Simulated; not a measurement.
# Pd4B4Y3C3, PBEsol: a self-consistent calculation at fixed positions

Program: an electronic-structure code (development build), plane waves with its own PAW datasets. The cell is a known structure type with other elements put in, then strained and with its atoms displaced. It was generated, and needn't be a real material.

## Input

Lengths are in Å, energies in eV and positions fractional. Keys for the starting density, mixing and convergence are left out.

```yaml
crystal:
  lattice:
    - [-0.001905, 3.568615, -0.012546]
    - [3.705338, -0.001905, -0.101469]
    - [2.217272, 1.828553, -13.147585]
  atoms:
    - { symbol: Pd, position: [0.09881, 0.602291, 0.800982] }
    - { symbol: Pd, position: [0.590168, 0.094324, 0.802382] }
    - { symbol: Pd, position: [0.896468, 0.399751, 0.200877] }
    - { symbol: Pd, position: [0.409326, 0.910066, 0.203874] }
    - { symbol: B, position: [0.151485, 0.146135, 0.705734] }
    - { symbol: B, position: [0.850526, 0.853605, 0.295017] }
    - { symbol: B, position: [0.552039, 0.560703, 0.883087] }
    - { symbol: B, position: [0.444692, 0.450696, 0.116023] }
    - { symbol: "Y", position: [0.98549, 0.994448, 0.002219] }
    - { symbol: C, position: [0.207303, 0.202324, 0.593906] }
    - { symbol: C, position: [0.803261, 0.808947, 0.403222] }
    - { symbol: C, position: [0.513514, 0.506303, 0.999254] }
    - { symbol: "Y", position: [0.296411, 0.298084, 0.401836] }
    - { symbol: "Y", position: [0.702856, 0.708499, 0.596967] }
kpoints:
  mp_grid: { grid: [5, 5, 2], shift: [0.0, 0.5, 0.0] }
magnetization:
  spin_polarized: false
scf:
  occupations: { method: fermi_dirac, width: 0.1413 }
  lower_state_search: "off"
hamiltonian:
  pseudopotentials: { kind: paw }
  xc: pbesol
basis:
  ecutwfc: 420
```

## Result

- Free energy: -40369.5583 eV per cell, -2883.5399 eV per atom (its zero depends on the PAW datasets)
- Energy extrapolated to zero smearing: -40369.4497 eV per cell
- Valence electrons: 129
- k-points at the start of the run: 26
- Spin: not polarised

Electrons near each atom are the smooth valence density's integral over a sphere (radii in Å: Pd 1.40, B 1.15, Y 1.40, C 1.06). The spheres may overlap, only waves up to 11 Å⁻¹ are summed, and the values aren't ionic charges.

| Atom | Electrons |
|---|---|
| Pd 1 | 17.96 |
| Pd 2 | 17.95 |
| Pd 3 | 17.96 |
| Pd 4 | 17.95 |
| B 5 | 3.44 |
| B 6 | 3.61 |
| B 7 | 3.56 |
| B 8 | 3.47 |
| Y 9 | 8.95 |
| C 10 | 3.95 |
| C 11 | 4.00 |
| C 12 | 4.17 |
| Y 13 | 8.95 |
| Y 14 | 8.94 |

Long-wave Fourier components of the smooth valence density, as its integral over the cell times exp(-iG·r), in electrons:

| h k l | d, Å | Re | Im |
|---|---|---|---|
| 0 0 1 | 13.075 | 15.0 | -0.51 |
| 0 0 2 | 6.538 | -35.0 | 1.25 |
| 0 0 3 | 4.359 | -30.0 | 1.56 |
| 0 1 1 | 3.693 | -1.29 | -0.05 |
| 0 1 0 | 3.637 | 1.59 | 0.31 |
| 1 0 1 | 3.539 | 1.30 | 1.14 |
| 1 0 0 | 3.533 | -0.73 | 0.99 |
| 0 1 2 | 3.477 | 2.81 | 0.48 |
| 0 1 -1 | 3.341 | 4.84 | 0.39 |
| 1 0 2 | 3.311 | 5.97 | 0.36 |
| 1 0 -1 | 3.294 | 2.20 | 1.00 |
| 0 0 4 | 3.269 | 9.52 | -1.42 |
| 0 1 3 | 3.103 | -2.23 | 1.23 |
| 1 0 3 | 2.957 | -2.37 | -0.97 |

This state isn't known to be the ground state.
